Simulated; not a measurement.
# P2Cd4Cl4O6, r2SCAN: a self-consistent calculation at fixed positions

Program: an electronic-structure code (development build), plane waves with its own PAW datasets. The cell is a known structure type with other elements put in, at an estimated volume. It was generated, and needn't be a real material.

## Input

Lengths are in Å, energies in eV and positions fractional. Keys for the starting density, mixing and convergence are left out.

```yaml
crystal:
  lattice:
    - [6.231994, 0.0, 0.0]
    - [0.811389, 6.298996, 0.0]
    - [2.831835, 2.556947, 6.756087]
  atoms:
    - { symbol: P, position: [0.22714, 0.23982, 0.75794] }
    - { symbol: P, position: [0.77286, 0.76018, 0.24206] }
    - { symbol: Cd, position: [0.71739, 0.55894, 0.73304] }
    - { symbol: Cd, position: [0.28261, 0.44106, 0.26696] }
    - { symbol: Cd, position: [0.27495, 0.82169, 0.53835] }
    - { symbol: Cd, position: [0.72505, 0.17831, 0.46165] }
    - { symbol: Cl, position: [0.14839, 0.07679, 0.24609] }
    - { symbol: Cl, position: [0.85161, 0.92321, 0.75391] }
    - { symbol: Cl, position: [0.69513, 0.30414, 0.08531] }
    - { symbol: Cl, position: [0.30487, 0.69586, 0.91469] }
    - { symbol: O, position: [0.5112, 0.3359, 0.7027] }
    - { symbol: O, position: [0.4888, 0.6641, 0.2973] }
    - { symbol: O, position: [0.3342, 0.1641, 0.5339] }
    - { symbol: O, position: [0.6658, 0.8359, 0.4661] }
    - { symbol: O, position: [0.0931, 0.5028, 0.6465] }
    - { symbol: O, position: [0.9069, 0.4972, 0.3535] }
kpoints:
  mp_grid: { grid: [3, 3, 3], shift: [0.5, 0.5, 0.5] }
magnetization:
  spin_polarized: false
scf:
  occupations: { method: fermi_dirac }
  lower_state_search: "off"
hamiltonian:
  pseudopotentials: { kind: paw }
  xc: r2scan
basis:
  ecutwfc: 500
```

## Result

- Free energy: -42339.5957 eV per cell, -2646.2247 eV per atom (its zero depends on the PAW datasets)
- Energy extrapolated to zero smearing: -42339.4736 eV per cell
- Valence electrons: 154
- k-points at the start of the run: 14
- Spin: not polarised

Electrons near each atom are the smooth valence density's integral over a sphere (radii in Å: P 1.39, Cd 1.40, Cl 1.28, O 0.95). The spheres may overlap, only waves up to 11 Å⁻¹ are summed, and the values aren't ionic charges.

| Atom | Electrons |
|---|---|
| P 1 | 5.07 |
| P 2 | 5.07 |
| Cd 3 | 18.71 |
| Cd 4 | 18.71 |
| Cd 5 | 18.71 |
| Cd 6 | 18.71 |
| Cl 7 | 6.25 |
| Cl 8 | 6.25 |
| Cl 9 | 6.24 |
| Cl 10 | 6.24 |
| O 11 | 5.65 |
| O 12 | 5.65 |
| O 13 | 5.68 |
| O 14 | 5.68 |
| O 15 | 5.66 |
| O 16 | 5.66 |

Long-wave Fourier components of the smooth valence density, as its integral over the cell times exp(-iG·r), in electrons:

| h k l | d, Å | Re | Im |
|---|---|---|---|
| 0 0 1 | 6.756 | -49.1 | 0.00 |
| 0 1 0 | 5.891 | -21.7 | 0.00 |
| 1 0 0 | 5.802 | -16.1 | 0.00 |
| 0 1 1 | 5.510 | -24.5 | 0.00 |
| 1 0 1 | 5.421 | -10.4 | 0.00 |
| 1 1 1 | 4.681 | 11.5 | 0.00 |
| 1 -1 0 | 4.154 | -5.75 | 0.00 |
| 1 1 0 | 4.113 | 14.1 | 0.00 |
| 0 1 -1 | 3.821 | 2.01 | 0.00 |
| 1 0 -1 | 3.801 | 21.0 | 0.00 |
| 1 1 2 | 3.628 | 17.6 | 0.00 |
| 1 -1 -1 | 3.543 | -6.36 | 0.00 |
| 1 -1 1 | 3.535 | 45.3 | 0.00 |
| 0 1 2 | 3.516 | 40.2 | 0.00 |

This state isn't known to be the ground state.
